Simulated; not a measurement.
# Al2HgSe4, PBE: a self-consistent calculation at fixed positions

Program: an electronic-structure code (development build), plane waves with its own PAW datasets. The cell matches entry 1537368 of the Crystallography Open Database, at 1.031 times its volume per atom.

## Input

Lengths are in Å, energies in eV and positions fractional. Keys for the starting density, mixing and convergence are left out.

```yaml
crystal:
  lattice:
    - [0.0, 5.766321, 0.0]
    - [5.766321, 0.0, 0.0]
    - [2.883161, 2.883161, -5.424868]
  atoms:
    - { symbol: Al, position: [0.75, 0.25, 0.5] }
    - { symbol: Hg, position: [0.0, 0.0, 0.0] }
    - { symbol: Se, position: [0.403, 0.413, 0.724] }
    - { symbol: Se, position: [0.587, 0.127, 0.276] }
    - { symbol: Se, position: [0.873, 0.863, 0.724] }
    - { symbol: Se, position: [0.137, 0.597, 0.276] }
    - { symbol: Al, position: [0.5, 0.5, 0.0] }
kpoints:
  mp_grid: { grid: [4, 4, 4], shift: [0.0, 0.0, 0.5] }
magnetization:
  spin_polarized: false
scf:
  occupations: { method: methfessel_paxton, width: 0.0674 }
  lower_state_search: "off"
hamiltonian:
  pseudopotentials: { kind: paw }
  xc: pbe
basis:
  ecutwfc: 420
```

## Result

- Free energy: -36769.5983 eV per cell, -5252.7998 eV per atom (its zero depends on the PAW datasets)
- Energy extrapolated to zero smearing: -36769.5983 eV per cell
- Valence electrons: 90
- k-points at the start of the run: 12
- Spin: not polarised

Electrons near each atom are the smooth valence density's integral over a sphere (radii in Å: Al 1.40, Hg 1.40, Se 1.40). The spheres may overlap, only waves up to 11 Å⁻¹ are summed, and the values aren't ionic charges.

| Atom | Electrons |
|---|---|
| Al 1 | 2.22 |
| Hg 2 | 18.60 |
| Se 3 | 15.14 |
| Se 4 | 15.14 |
| Se 5 | 15.14 |
| Se 6 | 15.14 |
| Al 7 | 2.27 |

Long-wave Fourier components of the smooth valence density, as its integral over the cell times exp(-iG·r), in electrons:

| h k l | d, Å | Re | Im |
|---|---|---|---|
| 0 0 1 | 5.425 | 7.87 | 0.00 |
| 0 1 0 | 5.092 | 10.6 | -0.24 |
| 0 1 1 | 5.092 | 10.6 | 0.24 |
| 1 0 0 | 5.092 | 10.6 | 0.24 |
| 1 0 1 | 5.092 | 10.6 | -0.24 |
| 1 1 1 | 4.077 | 15.9 | 0.00 |
| 1 -1 0 | 4.077 | 15.9 | 0.00 |
| 1 1 2 | 3.259 | 14.5 | -44.6 |
| 1 -1 1 | 3.259 | 14.5 | 44.6 |
| 1 -1 -1 | 3.259 | 14.5 | -44.6 |
| 1 1 0 | 3.259 | 14.5 | 44.6 |
| 0 1 2 | 3.064 | 17.0 | -1.07 |
| 0 1 -1 | 3.064 | 17.0 | 1.07 |
| 1 0 2 | 3.064 | 17.0 | 1.07 |

This state isn't known to be the ground state.
